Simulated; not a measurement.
# Ce, a composed functional: a self-consistent calculation at fixed positions

Program: an electronic-structure code (development build), plane waves with its own PAW datasets. The cell is a known structure type with other elements put in, then strained and with its atoms displaced. It was generated, and needn't be a real material.

## Input

Lengths are in Å, energies in eV and positions fractional. Keys for the starting density, mixing and convergence are left out.

```yaml
crystal:
  lattice:
    - [-0.000657, 2.733406, 2.734994]
    - [2.736329, -0.001242, 2.735579]
    - [2.734085, 2.731746, 0.001003]
  atoms:
    - { symbol: Ce, position: [0.032525, 0.1142, 0.892901] }
kpoints:
  mp_grid: { grid: [6, 6, 6], shift: [0.0, 0.0, 0.0] }
magnetization:
  spin_polarized: false
scf:
  occupations: { method: cold, width: 0.0103 }
  lower_state_search: standard
hamiltonian:
  pseudopotentials: { kind: paw }
  xc: { exchange: r2scan, correlation: pbesol }
basis:
  ecutwfc: 500
```

## Result

- Free energy: -6599.2891 eV per cell, -6599.2891 eV per atom (its zero depends on the PAW datasets)
- Energy extrapolated to zero smearing: -6599.2889 eV per cell
- Valence electrons: 12
- k-points at the start of the run: 112
- Spin: not polarised

Electrons near each atom are the smooth valence density's integral over a sphere (radii in Å: Ce 1.40). The spheres may overlap, only waves up to 11 Å⁻¹ are summed, and the values aren't ionic charges.

| Atom | Electrons |
|---|---|
| Ce 1 | 9.24 |

Long-wave Fourier components of the smooth valence density, as its integral over the cell times exp(-iG·r), in electrons:

| h k l | d, Å | Re | Im |
|---|---|---|---|
| 0 1 0 | 3.159 | 3.65 | -3.18 |
| 1 0 0 | 3.158 | 4.74 | -0.98 |
| 1 1 1 | 3.157 | 4.69 | -1.19 |
| 0 0 1 | 3.156 | 3.78 | 3.01 |
| 0 1 1 | 2.736 | 3.79 | -0.17 |
| 1 1 0 | 2.735 | 2.29 | -3.02 |
| 1 0 1 | 2.733 | 3.38 | 1.71 |
| 1 2 1 | 1.935 | 0.77 | -1.12 |
| 1 -1 0 | 1.935 | 1.18 | 0.67 |
| 1 0 -1 | 1.933 | 0.87 | -1.04 |
| 2 1 1 | 1.933 | 1.22 | -0.59 |
| 0 1 -1 | 1.933 | 0.24 | -1.33 |
| 1 1 2 | 1.933 | 1.23 | 0.56 |
| 0 2 1 | 1.650 | 0.19 | -0.18 |

This state isn't known to be the ground state.
